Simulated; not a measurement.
# Hg10I10, r2SCAN: a self-consistent calculation at fixed positions

Program: an electronic-structure code (development build), plane waves with its own PAW datasets. The cell is a slab in vacuum. It was generated, and needn't be a real material.

## Input

Lengths are in Å, energies in eV and positions fractional. Keys for the starting density, mixing and convergence are left out.

```yaml
crystal:
  lattice:
    - [4.931094, 0.0, 0.0]
    - [2.382102, -6.256724, 0.0]
    - [0.0, 0.0, 31.435761]
  atoms:
    - { symbol: Hg, position: [0.060581, 0.865716, 0.046544] }
    - { symbol: Hg, position: [0.879858, 0.175202, 0.194178] }
    - { symbol: Hg, position: [0.736019, 0.45347, 0.343459] }
    - { symbol: Hg, position: [0.596661, 0.768304, 0.488117] }
    - { symbol: Hg, position: [0.393186, 0.075779, 0.628255] }
    - { symbol: Hg, position: [0.902156, 0.268038, 0.016327] }
    - { symbol: Hg, position: [0.729424, 0.588836, 0.156205] }
    - { symbol: Hg, position: [0.522489, 0.871792, 0.306895] }
    - { symbol: Hg, position: [0.389512, 0.1741, 0.458482] }
    - { symbol: Hg, position: [0.204068, 0.449346, 0.601818] }
    - { symbol: I, position: [0.27646, 0.461028, 0.087398] }
    - { symbol: I, position: [0.090252, 0.775711, 0.22718] }
    - { symbol: I, position: [0.918186, 0.068539, 0.377428] }
    - { symbol: I, position: [0.778693, 0.366803, 0.519344] }
    - { symbol: I, position: [0.614938, 0.652824, 0.665884] }
    - { symbol: I, position: [0.488632, 0.00487, 0.125173] }
    - { symbol: I, position: [0.339973, 0.261816, 0.275636] }
    - { symbol: I, position: [0.189028, 0.536064, 0.419688] }
    - { symbol: I, position: [0.018547, 0.905531, 0.567465] }
    - { symbol: I, position: [0.874809, 0.156735, 0.713391] }
kpoints:
  mp_grid: { grid: [4, 3, 1], shift: [0.0, 0.0, 0.0] }
magnetization:
  spin_polarized: false
scf:
  occupations: { method: gaussian, width: 0.033 }
  lower_state_search: "off"
hamiltonian:
  pseudopotentials: { kind: paw }
  xc: r2scan
basis:
  ecutwfc: 500
```

## Result

- Free energy: -213560.6204 eV per cell, -10678.0310 eV per atom (its zero depends on the PAW datasets)
- Energy extrapolated to zero smearing: -213560.6130 eV per cell
- Valence electrons: 370
- k-points at the start of the run: 7
- Spin: not polarised

Electrons near each atom are the smooth valence density's integral over a sphere (radii in Å: Hg 1.40, I 1.40). The spheres may overlap, only waves up to 11 Å⁻¹ are summed, and the values aren't ionic charges.

| Atom | Electrons |
|---|---|
| Hg 1 | 18.52 |
| Hg 2 | 18.50 |
| Hg 3 | 18.52 |
| Hg 4 | 18.54 |
| Hg 5 | 18.55 |
| Hg 6 | 18.50 |
| Hg 7 | 18.49 |
| Hg 8 | 18.52 |
| Hg 9 | 18.59 |
| Hg 10 | 18.55 |
| I 11 | 15.06 |
| I 12 | 15.09 |
| I 13 | 15.12 |
| I 14 | 15.10 |
| I 15 | 14.99 |
| I 16 | 15.07 |
| I 17 | 15.11 |
| I 18 | 15.14 |
| I 19 | 15.07 |
| I 20 | 14.96 |

Long-wave Fourier components of the smooth valence density, as its integral over the cell times exp(-iG·r), in electrons:

| h k l | d, Å | Re | Im |
|---|---|---|---|
| 0 0 1 | 31.436 | -75.5 | -92.6 |
| 0 0 2 | 15.718 | 21.0 | -78.8 |
| 0 0 3 | 10.479 | 23.9 | -14.1 |
| 0 0 4 | 7.859 | -11.3 | -7.33 |
| 0 0 5 | 6.287 | -1.79 | -24.2 |
| 0 1 0 | 6.257 | 9.99 | -24.9 |
| 0 1 1 | 6.136 | 7.80 | 4.98 |
| 0 1 -1 | 6.136 | 0.55 | 2.27 |
| 0 1 2 | 5.813 | -3.83 | -7.96 |
| 0 1 -2 | 5.813 | -18.4 | 2.00 |
| 0 1 3 | 5.372 | -0.97 | -8.64 |
| 0 1 -3 | 5.372 | 14.7 | -22.4 |
| 0 0 6 | 5.239 | 28.1 | -0.77 |
| 0 1 4 | 4.895 | 27.0 | -10.5 |

This state isn't known to be the ground state.
